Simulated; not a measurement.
# Cl4Bi2Ag2S2, PBE: a self-consistent calculation at fixed positions

Program: an electronic-structure code (development build), plane waves with its own PAW datasets. The cell matches entry 1509234 of the Crystallography Open Database, at 1.008 times its volume per atom.

## Input

Lengths are in Å, energies in eV and positions fractional. Keys for the starting density, mixing and convergence are left out.

```yaml
crystal:
  lattice:
    - [3.98186, 0.0, 0.0]
    - [1.99093, -6.87475, 0.0]
    - [0.0, 0.0, -8.848132]
  atoms:
    - { symbol: Cl, position: [0.34378, 0.31244, 0.43785] }
    - { symbol: Cl, position: [0.65622, 0.68756, 0.93785] }
    - { symbol: Cl, position: [0.65622, 0.68756, 0.56215] }
    - { symbol: Cl, position: [0.34378, 0.31244, 0.06215] }
    - { symbol: Bi, position: [0.29152, 0.41696, 0.75] }
    - { symbol: Bi, position: [0.70848, 0.58304, 0.25] }
    - { symbol: Ag, position: [0.0, 0.0, 0.5] }
    - { symbol: Ag, position: [0.0, 0.0, 0.0] }
    - { symbol: S, position: [0.91903, 0.16194, 0.75] }
    - { symbol: S, position: [0.08097, 0.83806, 0.25] }
kpoints:
  mp_grid: { grid: [5, 3, 2], shift: [0.0, 0.5, 0.0] }
magnetization:
  spin_polarized: false
scf:
  occupations: { method: gaussian, width: 0.0608 }
  lower_state_search: "off"
hamiltonian:
  pseudopotentials: { kind: paw }
  xc: pbe
basis:
  ecutwfc: 420
```

## Result

- Free energy: -46102.3770 eV per cell, -4610.2377 eV per atom (its zero depends on the PAW datasets)
- Energy extrapolated to zero smearing: -46102.3770 eV per cell
- Valence electrons: 108
- k-points at the start of the run: 16
- Spin: not polarised

Electrons near each atom are the smooth valence density's integral over a sphere (radii in Å: Cl 1.28, Bi 1.40, Ag 1.40, S 1.32). The spheres may overlap, only waves up to 11 Å⁻¹ are summed, and the values aren't ionic charges.

| Atom | Electrons |
|---|---|
| Cl 1 | 6.18 |
| Cl 2 | 6.18 |
| Cl 3 | 6.18 |
| Cl 4 | 6.18 |
| Bi 5 | 12.56 |
| Bi 6 | 12.56 |
| Ag 7 | 17.97 |
| Ag 8 | 17.97 |
| S 9 | 5.37 |
| S 10 | 5.37 |

Long-wave Fourier components of the smooth valence density, as its integral over the cell times exp(-iG·r), in electrons:

| h k l | d, Å | Re | Im |
|---|---|---|---|
| 0 1 0 | 6.875 | 8.54 | 0.00 |
| 0 1 1 | 5.429 | 11.6 | 0.00 |
| 0 1 -1 | 5.429 | -11.6 | 0.00 |
| 0 0 2 | 4.424 | 16.2 | 0.00 |
| 1 0 0 | 3.825 | 20.3 | 0.00 |
| 1 1 0 | 3.825 | 20.3 | 0.00 |
| 0 1 2 | 3.720 | 36.6 | 0.00 |
| 0 1 -2 | 3.720 | 36.6 | 0.00 |
| 1 0 1 | 3.511 | 8.81 | 0.00 |
| 1 0 -1 | 3.511 | -8.81 | 0.00 |
| 1 1 1 | 3.511 | -8.81 | 0.00 |
| 1 1 -1 | 3.511 | 8.81 | 0.00 |
| 0 2 0 | 3.437 | 21.8 | 0.00 |
| 0 2 1 | 3.204 | -5.13 | 0.00 |

This state isn't known to be the ground state.
